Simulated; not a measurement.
# Au4Na2, PBE0: a self-consistent calculation at fixed positions

Program: an electronic-structure code (development build), plane waves with its own PAW datasets. The cell is a crystal's, with a point defect. It was generated, and needn't be a real material.

## Input

Lengths are in Å, energies in eV and positions fractional. Keys for the starting density, mixing and convergence are left out.

```yaml
crystal:
  lattice:
    - [-0.058758, 3.748318, 3.904763]
    - [4.025689, -0.121267, 3.967272]
    - [3.978943, 3.764081, -0.074521]
  atoms:
    - { symbol: Au, position: [0.010557, 0.021912, 0.996793] }
    - { symbol: Na, position: [0.261112, 0.264385, 0.231944] }
    - { symbol: Na, position: [0.621092, 0.631865, 0.616512] }
    - { symbol: Au, position: [0.092195, 0.634352, 0.615198] }
    - { symbol: Au, position: [0.612837, 0.615478, 0.134012] }
    - { symbol: Au, position: [0.62246, 0.115331, 0.614817] }
kpoints:
  mp_grid: { grid: [2, 2, 2], shift: [0, 0, 0] }
magnetization:
  spin_polarized: false
scf:
  occupations: { method: fermi_dirac }
hamiltonian:
  pseudopotentials: { kind: paw }
  xc: pbe0
basis:
  ecutwfc: 420
```

## Result

The hybrid ran on the mesh above. Its free energy and density were then corrected to a 4×4×4 mesh, by adding the change that a PBE run showed between the two meshes.

- Free energy: -55571.6156 eV per cell, -9261.9359 eV per atom (its zero depends on the PAW datasets)
- Valence electrons: 94
- k-points at the start of the run: 8
- Spin: not polarised

Electrons near each atom are the smooth valence density's integral over a sphere (radii in Å: Au 1.40, Na 1.40). The spheres may overlap, only waves up to 11 Å⁻¹ are summed, and the values aren't ionic charges.

| Atom | Electrons |
|---|---|
| Au 1 | 17.69 |
| Na 2 | 8.26 |
| Na 3 | 8.61 |
| Au 4 | 17.85 |
| Au 5 | 17.85 |
| Au 6 | 17.85 |

Long-wave Fourier components of the smooth valence density, as its integral over the cell times exp(-iG·r), in electrons:

| h k l | d, Å | Re | Im |
|---|---|---|---|
| 0 1 0 | 4.637 | -0.84 | 7.43 |
| 0 0 1 | 4.563 | -2.29 | 6.65 |
| 1 0 0 | 4.536 | -0.56 | 8.88 |
| 1 1 1 | 4.446 | -6.75 | -26.0 |
| 0 1 1 | 4.031 | 5.31 | 5.08 |
| 1 1 0 | 3.971 | 5.38 | 5.17 |
| 1 0 1 | 3.814 | 4.50 | 5.37 |
| 1 0 -1 | 2.834 | 13.2 | -5.99 |
| 1 2 1 | 2.824 | 21.6 | -3.33 |
| 1 -1 0 | 2.808 | 13.4 | -0.85 |
| 0 1 -1 | 2.801 | 12.8 | -6.25 |
| 1 1 2 | 2.734 | 20.7 | 2.97 |
| 2 1 1 | 2.704 | 21.5 | -4.67 |
| 0 2 1 | 2.439 | 20.1 | 14.7 |

This state isn't known to be the ground state.
